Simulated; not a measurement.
# P2O8Y2, a composed functional +U: a self-consistent calculation at fixed positions

Program: an electronic-structure code (development build), plane waves with its own PAW datasets. The cell is strained, with displaced atoms. It was generated, and needn't be a real material.

## Input

Lengths are in Å, energies in eV and positions fractional. Keys for the starting density, mixing and convergence are left out.

```yaml
crystal:
  lattice:
    - [-3.446387, 3.466482, 3.080796]
    - [3.454219, -3.377093, 2.987862]
    - [3.476387, 3.407093, -2.978937]
  atoms:
    - { symbol: P, position: [0.610628, 0.353223, 0.235357] }
    - { symbol: P, position: [0.389236, 0.654584, 0.773935] }
    - { symbol: O, position: [0.274066, 0.237865, 0.02962] }
    - { symbol: O, position: [0.232704, 0.663631, 0.952369] }
    - { symbol: O, position: [0.661957, 0.249907, 0.43982] }
    - { symbol: O, position: [0.219607, 0.278492, 0.585078] }
    - { symbol: O, position: [0.708872, 0.759114, 0.957845] }
    - { symbol: O, position: [0.763931, 0.696974, 0.445086] }
    - { symbol: O, position: [0.298949, 0.744413, 0.515511] }
    - { symbol: O, position: [0.750916, 0.333785, 0.076057] }
    - { symbol: "Y", position: [0.856484, 0.103917, 0.752528] }
    - { symbol: "Y", position: [0.116263, 0.864925, 0.247583] }
kpoints:
  mp_grid: { grid: [4, 4, 4], shift: [0.5, 0.0, 0.0] }
magnetization:
  spin_polarized: false
scf:
  occupations: { method: fermi_dirac }
  lower_state_search: "off"
hamiltonian:
  pseudopotentials: { kind: paw }
  xc: { exchange: { pbe: 0.71, rpbe: 0.29 }, correlation: lda }
  hubbard:
    projectors: all-electron-ortho-atomic
    sites:
      - { species: "Y", l: d, u_eff: 4.66 }
      - { species: O, l: p, u_eff: 3.19 }
total_charge: -1
basis:
  ecutwfc: 420
```

## Result

- Free energy: -13924.8544 eV per cell, -1160.4045 eV per atom (its zero depends on the PAW datasets)
- Energy extrapolated to zero smearing: -13924.7929 eV per cell
- Valence electrons: 81
- k-points at the start of the run: 32
- Spin: not polarised

Electrons near each atom are the smooth valence density's integral over a sphere (radii in Å: P 1.39, O 0.95, Y 1.40). The spheres may overlap, only waves up to 11 Å⁻¹ are summed, and the values aren't ionic charges.

| Atom | Electrons |
|---|---|
| P 1 | 10.14 |
| P 2 | 8.15 |
| O 3 | 5.94 |
| O 4 | 6.03 |
| O 5 | 6.12 |
| O 6 | 5.87 |
| O 7 | 6.02 |
| O 8 | 5.97 |
| O 9 | 5.94 |
| O 10 | 6.20 |
| Y 11 | 8.85 |
| Y 12 | 9.03 |

Eigenvalues of the Hubbard occupation matrices (for one spin):

- O 3 2p: 0.76 0.90 0.92
- O 4 2p: 0.79 0.89 0.92
- O 5 2p: 0.81 0.89 0.91
- O 6 2p: 0.75 0.90 0.93
- O 7 2p: 0.79 0.89 0.91
- O 8 2p: 0.78 0.90 0.93
- O 9 2p: 0.76 0.88 0.91
- O 10 2p: 0.84 0.88 0.91
- Y 11 4d: 0.07 0.11 0.12 0.17 0.18
- Y 12 4d: 0.09 0.11 0.12 0.17 0.20

Long-wave Fourier components of the smooth valence density, as its integral over the cell times exp(-iG·r), in electrons:

| h k l | d, Å | Re | Im |
|---|---|---|---|
| 0 0 1 | 4.901 | 1.26 | -1.00 |
| 1 -1 0 | 4.859 | 0.80 | -1.19 |
| 1 0 0 | 4.616 | 1.08 | 0.19 |
| 0 1 0 | 4.570 | -0.25 | 1.07 |
| 1 0 -1 | 4.559 | -0.40 | -0.42 |
| 0 1 -1 | 4.482 | -3.29 | -1.91 |
| 1 -1 -1 | 3.465 | 22.4 | -1.48 |
| 1 -1 1 | 3.436 | -19.3 | 4.41 |
| 1 1 -1 | 3.033 | -0.47 | 3.40 |
| 1 0 1 | 2.784 | 2.40 | 0.07 |
| 0 1 1 | 2.781 | -0.18 | 1.04 |
| 2 -1 0 | 2.766 | 5.45 | 1.02 |
| 2 -1 -1 | 2.761 | -3.38 | 0.05 |
| 1 0 -2 | 2.747 | -0.70 | 0.01 |

This state isn't known to be the ground state.
